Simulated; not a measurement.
# Fe2Cr2O8, RPBE: a self-consistent calculation at fixed positions

Program: an electronic-structure code (development build), plane waves with its own PAW datasets. The cell is a known structure type with other elements put in, at an estimated volume. It was generated, and needn't be a real material.

## Input

Lengths are in Å, energies in eV and positions fractional. Keys for the starting density, mixing and convergence are left out.

```yaml
crystal:
  lattice:
    - [4.57652682, 0.0, 0.0]
    - [0.0, 5.58963603, 0.0]
    - [-0.02589254, 0.0, 4.76933881]
  atoms:
    - { symbol: Fe, position: [0.0, 0.8119, 0.25] }
    - { symbol: Fe, position: [0.0, 0.1881, 0.75] }
    - { symbol: Cr, position: [0.5, 0.69182, 0.75] }
    - { symbol: Cr, position: [0.5, 0.30818, 0.25] }
    - { symbol: O, position: [0.2538, 0.6236, 0.4014] }
    - { symbol: O, position: [0.7462, 0.6236, 0.0986] }
    - { symbol: O, position: [0.7462, 0.3764, 0.5986] }
    - { symbol: O, position: [0.2538, 0.3764, 0.9014] }
    - { symbol: O, position: [0.7835, 0.895, 0.5603] }
    - { symbol: O, position: [0.2165, 0.895, 0.9397] }
    - { symbol: O, position: [0.2165, 0.105, 0.4397] }
    - { symbol: O, position: [0.7835, 0.105, 0.0603] }
kpoints:
  mp_grid: { grid: [4, 3, 4], shift: [0.0, 0.0, 0.5] }
magnetization:
  spin_polarized: false
scf:
  occupations: { method: gaussian, width: 0.0387 }
  lower_state_search: "off"
hamiltonian:
  pseudopotentials: { kind: paw }
  xc: rpbe
basis:
  ecutwfc: 420
```

## Result

- Free energy: -20282.5388 eV per cell, -1690.2116 eV per atom (its zero depends on the PAW datasets)
- Energy extrapolated to zero smearing: -20282.5332 eV per cell
- Valence electrons: 108
- k-points at the start of the run: 16
- Spin: not polarised

Electrons near each atom are the smooth valence density's integral over a sphere (radii in Å: Fe 1.40, Cr 1.40, O 0.95). The spheres may overlap, only waves up to 11 Å⁻¹ are summed, and the values aren't ionic charges.

| Atom | Electrons |
|---|---|
| Fe 1 | 17.51 |
| Fe 2 | 17.51 |
| Cr 3 | 13.57 |
| Cr 4 | 13.57 |
| O 5 | 5.66 |
| O 6 | 5.66 |
| O 7 | 5.66 |
| O 8 | 5.66 |
| O 9 | 5.63 |
| O 10 | 5.63 |
| O 11 | 5.63 |
| O 12 | 5.63 |

Long-wave Fourier components of the smooth valence density, as its integral over the cell times exp(-iG·r), in electrons:

| h k l | d, Å | Re | Im |
|---|---|---|---|
| 0 1 0 | 5.590 | 3.80 | 0.00 |
| 1 0 0 | 4.577 | 8.15 | 0.00 |
| 0 1 1 | 3.628 | 7.20 | 0.00 |
| 0 1 -1 | 3.628 | -7.20 | 0.00 |
| 1 1 0 | 3.541 | 19.9 | 0.00 |
| 1 -1 0 | 3.541 | 19.9 | 0.00 |
| 1 1 -1 | 2.849 | -36.0 | 0.00 |
| 1 -1 -1 | 2.849 | 36.0 | 0.00 |
| 1 1 1 | 2.837 | 35.5 | 0.00 |
| 1 -1 1 | 2.837 | -35.5 | 0.00 |
| 0 2 0 | 2.795 | -24.1 | 0.00 |
| 0 2 1 | 2.411 | 10.2 | 0.00 |
| 0 2 -1 | 2.411 | -10.2 | 0.00 |
| 1 2 0 | 2.385 | -1.46 | 0.00 |

This state isn't known to be the ground state.
